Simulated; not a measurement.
# Ga2LiRuMoO6CoSr2, a composed functional: a self-consistent calculation at fixed positions

Program: an electronic-structure code (development build), plane waves with its own PAW datasets. The cell is a stack of two films. It was generated, and needn't be a real material.

## Input

Lengths are in Å, energies in eV and positions fractional. Keys for the starting density, mixing and convergence are left out.

```yaml
crystal:
  lattice:
    - [5.009431, 0.107116, 0.002079]
    - [-2.597481, -4.453205, -0.062034]
    - [0.003867, 0.130987, 9.261695]
  atoms:
    - { symbol: Ga, position: [0.043814, 0.48066, 0.112272] }
    - { symbol: Ga, position: [0.711695, 0.843772, 0.259895] }
    - { symbol: Li, position: [0.354731, 0.117595, 0.177544] }
    - { symbol: Ru, position: [0.714958, 0.815174, 0.025789] }
    - { symbol: Mo, position: [0.30214, 0.747587, 0.565268] }
    - { symbol: O, position: [0.493406, 0.06023, 0.706217] }
    - { symbol: O, position: [0.654007, 0.922137, 0.407946] }
    - { symbol: O, position: [0.174687, 0.419095, 0.408992] }
    - { symbol: O, position: [0.966029, 0.58936, 0.737756] }
    - { symbol: O, position: [0.475896, 0.576176, 0.721908] }
    - { symbol: O, position: [0.152011, 0.921098, 0.402664] }
    - { symbol: Co, position: [0.646362, 0.421481, 0.887618] }
    - { symbol: Sr, position: [0.969253, 0.086963, 0.739173] }
    - { symbol: Sr, position: [0.664496, 0.414432, 0.394521] }
kpoints:
  mp_grid: { grid: [4, 4, 2], shift: [0.0, 0.0, 0.5] }
magnetization:
  spin_polarized: false
scf:
  occupations: { method: fermi_dirac, width: 0.019 }
  lower_state_search: "off"
hamiltonian:
  pseudopotentials: { kind: paw }
  xc: { exchange: r2scan, correlation: pbe }
basis:
  ecutwfc: 500
```

## Result

- Free energy: -34287.6660 eV per cell, -2449.1190 eV per atom (its zero depends on the PAW datasets)
- Energy extrapolated to zero smearing: -34287.6596 eV per cell
- Valence electrons: 132
- k-points at the start of the run: 16
- Spin: not polarised

Electrons near each atom are the smooth valence density's integral over a sphere (radii in Å: Ga 1.40, Li 1.40, Ru 1.40, Mo 1.40, O 0.95, Co 1.39, Sr 1.40). The spheres may overlap, only waves up to 11 Å⁻¹ are summed, and the values aren't ionic charges.

| Atom | Electrons |
|---|---|
| Ga 1 | 11.70 |
| Ga 2 | 14.12 |
| Li 3 | 2.63 |
| Ru 4 | 15.18 |
| Mo 5 | 12.88 |
| O 6 | 5.72 |
| O 7 | 6.07 |
| O 8 | 5.65 |
| O 9 | 5.63 |
| O 10 | 5.64 |
| O 11 | 5.66 |
| Co 12 | 16.63 |
| Sr 13 | 8.17 |
| Sr 14 | 8.25 |

Long-wave Fourier components of the smooth valence density, as its integral over the cell times exp(-iG·r), in electrons:

| h k l | d, Å | Re | Im |
|---|---|---|---|
| 0 0 1 | 9.259 | -0.02 | 1.48 |
| 0 0 2 | 4.630 | -2.69 | 6.71 |
| 1 -1 0 | 4.432 | 1.23 | 6.67 |
| 0 1 0 | 4.395 | -10.6 | 19.8 |
| 1 0 0 | 4.273 | -8.00 | 21.9 |
| 1 -1 1 | 4.019 | 26.7 | -8.92 |
| 0 1 -1 | 4.014 | -20.5 | 3.48 |
| 1 -1 -1 | 3.976 | -2.46 | -0.22 |
| 0 1 1 | 3.928 | -4.07 | -12.3 |
| 1 0 -1 | 3.900 | -1.41 | 31.8 |
| 1 0 1 | 3.860 | 6.93 | 16.5 |
| 0 1 -2 | 3.233 | -17.6 | 10.6 |
| 1 -1 2 | 3.224 | 13.5 | 15.2 |
| 1 -1 -2 | 3.179 | -23.1 | -14.7 |

This state isn't known to be the ground state.
